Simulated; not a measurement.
# Li4Sb8, PBE with spin-orbit coupling: a self-consistent calculation at fixed positions

Program: an electronic-structure code (development build), plane waves with its own PAW datasets. The cell is a known structure type with other elements put in, at an estimated volume. It was generated, and needn't be a real material.

## Input

Lengths are in Å, energies in eV and positions fractional. Keys for the starting density, mixing and convergence are left out.

```yaml
crystal:
  lattice:
    - [0.0, 5.548783, 0.0]
    - [0.0, -2.774392, 9.421766]
    - [4.834827, 2.774392, 0.0]
  atoms:
    - { symbol: Li, position: [0.87296, 0.74592, 0.0] }
    - { symbol: Li, position: [0.12704, 0.25408, 0.0] }
    - { symbol: Li, position: [0.37704, 0.75408, 0.5] }
    - { symbol: Li, position: [0.12296, 0.24592, 0.5] }
    - { symbol: Sb, position: [0.58141, 0.16282, 0.0] }
    - { symbol: Sb, position: [0.41859, 0.83718, 0.0] }
    - { symbol: Sb, position: [0.66859, 0.33718, 0.5] }
    - { symbol: Sb, position: [0.83141, 0.66282, 0.5] }
    - { symbol: Sb, position: [0.83537, 0.0, 0.32926] }
    - { symbol: Sb, position: [0.16463, 0.0, 0.67074] }
    - { symbol: Sb, position: [0.41463, 0.5, 0.17074] }
    - { symbol: Sb, position: [0.08537, 0.5, 0.82926] }
kpoints:
  mp_grid: { grid: [4, 2, 4], shift: [0.0, 0.5, 0.0] }
magnetization:
  noncollinear: true
  spin_orbit: true
scf:
  occupations: { method: fermi_dirac, width: 0.0237 }
hamiltonian:
  pseudopotentials: { kind: paw_fr }
  xc: pbe
basis:
  ecutwfc: 420
```

## Result

- Free energy: -52715.0914 eV per cell, -4392.9243 eV per atom (its zero depends on the PAW datasets)
- Energy extrapolated to zero smearing: -52715.0869 eV per cell
- Valence electrons: 132
- k-points at the start of the run: 10
- Spin: spinor wavefunctions, with every site's spin moment under 0.01 μB

Electrons near each atom are the smooth valence density's integral over a sphere (radii in Å: Li 1.40, Sb 1.40). The spheres may overlap, only waves up to 11 Å⁻¹ are summed, and the values aren't ionic charges.

| Atom | Electrons |
|---|---|
| Li 1 | 2.92 |
| Li 2 | 2.92 |
| Li 3 | 2.92 |
| Li 4 | 2.92 |
| Sb 5 | 13.03 |
| Sb 6 | 13.03 |
| Sb 7 | 13.03 |
| Sb 8 | 13.03 |
| Sb 9 | 13.03 |
| Sb 10 | 13.03 |
| Sb 11 | 13.03 |
| Sb 12 | 13.03 |

Long-wave Fourier components of the smooth valence density, as its integral over the cell times exp(-iG·r), in electrons:

| h k l | d, Å | Re | Im |
|---|---|---|---|
| 0 2 0 | 4.711 | 16.1 | 0.00 |
| 1 0 1 | 4.663 | -5.17 | -5.17 |
| 1 -1 0 | 4.663 | -5.18 | -5.18 |
| 1 -1 1 | 4.663 | -5.18 | 5.18 |
| 1 0 0 | 4.663 | -5.17 | 5.17 |
| 0 1 1 | 4.301 | 1.70 | 0.00 |
| 0 1 -1 | 4.301 | 1.70 | 0.00 |
| 1 -2 1 | 3.820 | 6.86 | 6.86 |
| 1 1 0 | 3.820 | 6.86 | 6.86 |
| 1 1 1 | 3.820 | 6.86 | -6.86 |
| 1 -2 0 | 3.820 | 6.86 | -6.86 |
| 1 2 0 | 2.967 | 21.2 | -21.2 |
| 1 2 1 | 2.967 | 21.2 | 21.2 |
| 1 -3 0 | 2.967 | 21.2 | 21.2 |

This state isn't known to be the ground state.
